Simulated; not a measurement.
# Rb2TeAu2, r2SCAN0: a self-consistent calculation at fixed positions

Program: an electronic-structure code (development build), plane waves with its own PAW datasets. The cell is a crystal's, with a point defect. It was generated, and needn't be a real material.

## Input

Lengths are in Å, energies in eV and positions fractional. Keys for the starting density, mixing and convergence are left out.

```yaml
crystal:
  lattice:
    - [4.599379, 0.029621, -0.025482]
    - [-2.274037, 3.885076, -0.041866]
    - [-0.056484, -0.139766, 10.067727]
  atoms:
    - { symbol: Rb, position: [0.004306, 0.982055, 0.014789] }
    - { symbol: Rb, position: [0.0205, 0.024577, 0.503824] }
    - { symbol: Te, position: [0.684868, 0.367271, 0.244501] }
    - { symbol: Au, position: [0.371335, 0.704335, 0.242348] }
    - { symbol: Au, position: [0.661442, 0.355673, 0.751261] }
kpoints:
  mp_grid: { grid: [3, 3, 1], shift: [0, 0, 0] }
magnetization:
  spin_polarized: false
scf:
  occupations: { method: fermi_dirac }
hamiltonian:
  pseudopotentials: { kind: paw }
  xc: r2scan0
basis:
  ecutwfc: 500
```

## Result

The hybrid ran on the mesh above. Its free energy and density were then corrected to a 5×5×2 mesh, by adding the change that an r2SCAN run showed between the two meshes.

- Free energy: -39873.7093 eV per cell, -7974.7419 eV per atom (its zero depends on the PAW datasets)
- Valence electrons: 72
- k-points at the start of the run: 5
- Spin: not polarised

Electrons near each atom are the smooth valence density's integral over a sphere (radii in Å: Rb 1.40, Te 1.40, Au 1.40). The spheres may overlap, only waves up to 11 Å⁻¹ are summed, and the values aren't ionic charges.

| Atom | Electrons |
|---|---|
| Rb 1 | 7.48 |
| Rb 2 | 7.46 |
| Te 3 | 14.33 |
| Au 4 | 18.02 |
| Au 5 | 17.79 |

Long-wave Fourier components of the smooth valence density, as its integral over the cell times exp(-iG·r), in electrons:

| h k l | d, Å | Re | Im |
|---|---|---|---|
| 0 0 1 | 10.064 | 1.52 | -15.5 |
| 0 0 2 | 5.032 | -32.1 | -3.69 |
| 1 0 0 | 3.983 | -11.1 | 11.8 |
| 1 -1 0 | 3.939 | -5.78 | -12.3 |
| 0 1 0 | 3.898 | -9.65 | -6.42 |
| 1 0 -1 | 3.734 | 10.9 | -5.73 |
| 1 0 1 | 3.674 | -12.1 | 6.64 |
| 1 -1 1 | 3.674 | 14.1 | 5.51 |
| 0 1 -1 | 3.670 | -16.3 | -0.74 |
| 1 -1 -1 | 3.662 | -15.2 | -6.94 |
| 0 1 1 | 3.602 | 15.2 | 3.98 |
| 0 0 3 | 3.355 | -3.38 | 8.83 |
| 1 0 -2 | 3.160 | 28.1 | -11.2 |
| 0 1 -2 | 3.124 | 25.3 | 5.26 |

This state isn't known to be the ground state.
